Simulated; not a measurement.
# Se4ScCa, r2SCAN: a self-consistent calculation at fixed positions

Program: an electronic-structure code (development build), plane waves with its own PAW datasets. The cell is a known structure type with other elements put in, at an estimated volume. It was generated, and needn't be a real material.

## Input

Lengths are in Å, energies in eV and positions fractional. Keys for the starting density, mixing and convergence are left out.

```yaml
crystal:
  lattice:
    - [6.270535, 0.0, 0.0]
    - [0.0, 3.771573, 0.0]
    - [0.0, 0.0, 6.373331]
  atoms:
    - { symbol: Se, position: [0.25, 0.0, 0.33] }
    - { symbol: Se, position: [0.75, 0.0, 0.67] }
    - { symbol: Sc, position: [0.0, 0.0, 0.0] }
    - { symbol: Se, position: [0.25, 0.5, 0.83] }
    - { symbol: Se, position: [0.75, 0.5, 0.17] }
    - { symbol: Ca, position: [0.0, 0.5, 0.5] }
kpoints:
  mp_grid: { grid: [3, 5, 3], shift: [0.0, 0.5, 0.5] }
magnetization:
  spin_polarized: false
scf:
  occupations: { method: fermi_dirac }
  lower_state_search: "off"
hamiltonian:
  pseudopotentials: { kind: paw }
  xc: r2scan
basis:
  ecutwfc: 500
```

## Result

- Free energy: -25880.1766 eV per cell, -4313.3628 eV per atom (its zero depends on the PAW datasets)
- Energy extrapolated to zero smearing: -25880.0738 eV per cell
- Valence electrons: 85
- k-points at the start of the run: 15
- Spin: not polarised

Electrons near each atom are the smooth valence density's integral over a sphere (radii in Å: Se 1.40, Sc 1.40, Ca 1.40). The spheres may overlap, only waves up to 11 Å⁻¹ are summed, and the values aren't ionic charges.

| Atom | Electrons |
|---|---|
| Se 1 | 14.99 |
| Se 2 | 14.99 |
| Sc 3 | 9.62 |
| Se 4 | 15.00 |
| Se 5 | 15.00 |
| Ca 6 | 8.86 |

Long-wave Fourier components of the smooth valence density, as its integral over the cell times exp(-iG·r), in electrons:

| h k l | d, Å | Re | Im |
|---|---|---|---|
| 0 0 1 | 6.373 | 0.89 | 0.00 |
| 1 0 0 | 6.271 | 17.7 | 0.00 |
| 1 0 1 | 4.470 | 0.77 | 0.00 |
| 1 0 -1 | 4.470 | 0.80 | 0.00 |
| 0 1 0 | 3.772 | 0.72 | 0.00 |
| 0 1 1 | 3.246 | -9.32 | 0.00 |
| 0 1 -1 | 3.246 | -9.32 | 0.00 |
| 1 1 0 | 3.232 | 0.66 | 0.00 |
| 1 -1 0 | 3.232 | 0.66 | 0.00 |
| 0 0 2 | 3.187 | -11.7 | 0.00 |
| 2 0 0 | 3.135 | -32.3 | 0.00 |
| 1 1 1 | 2.882 | -25.7 | 0.00 |
| 1 1 -1 | 2.882 | 48.6 | 0.00 |
| 1 -1 1 | 2.882 | -25.7 | 0.00 |

This state isn't known to be the ground state.
